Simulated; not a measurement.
# P6Sn2Sm3Pt5, PBE: a self-consistent calculation at fixed positions

Program: an electronic-structure code (development build), plane waves with its own PAW datasets. The cell is a stack of two films. It was generated, and needn't be a real material.

## Input

Lengths are in Å, energies in eV and positions fractional. Keys for the starting density, mixing and convergence are left out.

```yaml
crystal:
  lattice:
    - [5.564926, 0.088548, -0.013874]
    - [0.590654, 5.63517, -0.016969]
    - [-0.025516, -0.029028, 10.384114]
  atoms:
    - { symbol: P, position: [0.028359, 0.532263, 0.145073] }
    - { symbol: P, position: [0.610333, 0.966138, 0.144835] }
    - { symbol: P, position: [0.617767, 0.56508, 0.355047] }
    - { symbol: P, position: [0.586085, 0.967126, 0.338945] }
    - { symbol: P, position: [0.979528, 0.922128, 0.116184] }
    - { symbol: P, position: [0.062531, 0.496332, 0.33642] }
    - { symbol: Sn, position: [0.089717, 0.038189, 0.360421] }
    - { symbol: Sn, position: [0.540273, 0.460055, 0.112133] }
    - { symbol: Sm, position: [0.895478, 0.334938, 0.857999] }
    - { symbol: Sm, position: [0.404252, 0.816033, 0.85171] }
    - { symbol: Pt, position: [0.164115, 0.066635, 0.63279] }
    - { symbol: Pt, position: [0.640442, 0.583123, 0.62959] }
    - { symbol: Pt, position: [0.142494, 0.579917, 0.649151] }
    - { symbol: Sm, position: [0.641813, 0.06795, 0.638884] }
    - { symbol: Pt, position: [0.878496, 0.844551, 0.866552] }
    - { symbol: Pt, position: [0.422308, 0.300467, 0.854554] }
kpoints:
  mp_grid: { grid: [3, 3, 2], shift: [0.5, 0.0, 0.0] }
magnetization:
  spin_polarized: false
scf:
  occupations: { method: gaussian, width: 0.1723 }
  lower_state_search: "off"
hamiltonian:
  pseudopotentials: { kind: paw }
  xc: pbe
basis:
  ecutwfc: 420
```

## Result

- Free energy: -103921.4108 eV per cell, -6495.0882 eV per atom (its zero depends on the PAW datasets)
- Energy extrapolated to zero smearing: -103920.7928 eV per cell
- Valence electrons: 196
- k-points at the start of the run: 10
- Spin: not polarised

Electrons near each atom are the smooth valence density's integral over a sphere (radii in Å: P 1.39, Sn 1.40, Sm 1.40, Pt 1.40). The spheres may overlap, only waves up to 11 Å⁻¹ are summed, and the values aren't ionic charges.

| Atom | Electrons |
|---|---|
| P 1 | 4.92 |
| P 2 | 5.04 |
| P 3 | 4.44 |
| P 4 | 4.86 |
| P 5 | 4.86 |
| P 6 | 4.75 |
| Sn 7 | 12.22 |
| Sn 8 | 12.24 |
| Sm 9 | 13.92 |
| Sm 10 | 13.97 |
| Pt 11 | 17.01 |
| Pt 12 | 16.96 |
| Pt 13 | 16.85 |
| Sm 14 | 13.98 |
| Pt 15 | 17.08 |
| Pt 16 | 17.12 |

Long-wave Fourier components of the smooth valence density, as its integral over the cell times exp(-iG·r), in electrons:

| h k l | d, Å | Re | Im |
|---|---|---|---|
| 0 0 1 | 10.384 | 0.19 | 60.3 |
| 0 1 0 | 5.625 | 1.23 | 2.12 |
| 1 0 0 | 5.525 | -2.76 | 2.52 |
| 0 0 2 | 5.192 | -26.5 | -3.58 |
| 0 1 -1 | 4.957 | -7.33 | -1.57 |
| 0 1 1 | 4.935 | -10.5 | -2.20 |
| 1 0 -1 | 4.886 | -11.4 | 14.1 |
| 1 0 1 | 4.869 | -8.13 | 6.18 |
| 1 1 0 | 4.202 | 7.56 | -1.70 |
| 1 1 -1 | 3.905 | 8.81 | 22.4 |
| 1 1 1 | 3.885 | -2.12 | 6.98 |
| 0 1 -2 | 3.826 | -5.43 | -17.3 |
| 0 1 2 | 3.805 | 3.60 | 16.4 |
| 1 0 -2 | 3.792 | -1.87 | -7.28 |

This state isn't known to be the ground state.
